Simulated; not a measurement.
# Pd6Au4As2, r2SCAN: a self-consistent calculation at fixed positions

Program: an electronic-structure code (development build), plane waves with its own PAW datasets. The cell is a known structure type with other elements put in, at an estimated volume. It was generated, and needn't be a real material.

## Input

Lengths are in Å, energies in eV and positions fractional. Keys for the starting density, mixing and convergence are left out.

```yaml
crystal:
  lattice:
    - [5.551192, 3.212172, 0.0]
    - [5.551192, -3.212172, 0.0]
    - [0.0, 0.0, -5.438361]
  atoms:
    - { symbol: Pd, position: [0.946, 0.054, 0.979] }
    - { symbol: Pd, position: [0.054, 0.946, 0.479] }
    - { symbol: Au, position: [0.6565, 0.9843, 0.693] }
    - { symbol: Au, position: [0.3435, 0.0157, 0.193] }
    - { symbol: Au, position: [0.0157, 0.3435, 0.693] }
    - { symbol: Au, position: [0.9843, 0.6565, 0.193] }
    - { symbol: As, position: [0.291, 0.709, 0.795] }
    - { symbol: As, position: [0.709, 0.291, 0.295] }
    - { symbol: Pd, position: [0.4223, 0.3339, 0.0] }
    - { symbol: Pd, position: [0.5777, 0.6661, 0.5] }
    - { symbol: Pd, position: [0.6661, 0.5777, 0.0] }
    - { symbol: Pd, position: [0.3339, 0.4223, 0.5] }
kpoints:
  mp_grid: { grid: [3, 3, 4], shift: [0.5, 0.5, 0.5] }
magnetization:
  spin_polarized: false
scf:
  occupations: { method: fermi_dirac }
  lower_state_search: "off"
hamiltonian:
  pseudopotentials: { kind: paw }
  xc: r2scan
basis:
  ecutwfc: 500
```

## Result

- Free energy: -104296.8822 eV per cell, -8691.4068 eV per atom (its zero depends on the PAW datasets)
- Energy extrapolated to zero smearing: -104296.7993 eV per cell
- Valence electrons: 214
- k-points at the start of the run: 8
- Spin: not polarised

Electrons near each atom are the smooth valence density's integral over a sphere (radii in Å: Pd 1.40, Au 1.40, As 1.40). The spheres may overlap, only waves up to 11 Å⁻¹ are summed, and the values aren't ionic charges.

| Atom | Electrons |
|---|---|
| Pd 1 | 17.68 |
| Pd 2 | 17.68 |
| Au 3 | 17.95 |
| Au 4 | 17.95 |
| Au 5 | 17.95 |
| Au 6 | 17.95 |
| As 7 | 14.79 |
| As 8 | 14.79 |
| Pd 9 | 17.68 |
| Pd 10 | 17.68 |
| Pd 11 | 17.68 |
| Pd 12 | 17.68 |

Long-wave Fourier components of the smooth valence density, as its integral over the cell times exp(-iG·r), in electrons:

| h k l | d, Å | Re | Im |
|---|---|---|---|
| 0 1 0 | 5.561 | -6.14 | 0.00 |
| 1 0 0 | 5.561 | -6.14 | 0.00 |
| 1 1 0 | 5.551 | 18.5 | 0.00 |
| 0 1 1 | 3.888 | -0.80 | -6.47 |
| 0 1 -1 | 3.888 | 0.80 | -6.47 |
| 1 0 1 | 3.888 | 0.80 | 6.47 |
| 1 0 -1 | 3.888 | -0.80 | 6.47 |
| 1 -1 0 | 3.212 | 19.2 | 0.00 |
| 1 2 0 | 3.207 | 24.2 | 0.00 |
| 2 1 0 | 3.207 | 24.2 | 0.00 |
| 0 2 0 | 2.780 | 15.1 | 0.00 |
| 2 0 0 | 2.780 | 15.1 | 0.00 |
| 2 2 0 | 2.776 | -11.3 | 0.00 |
| 1 -1 1 | 2.766 | -46.7 | -20.2 |

This state isn't known to be the ground state.
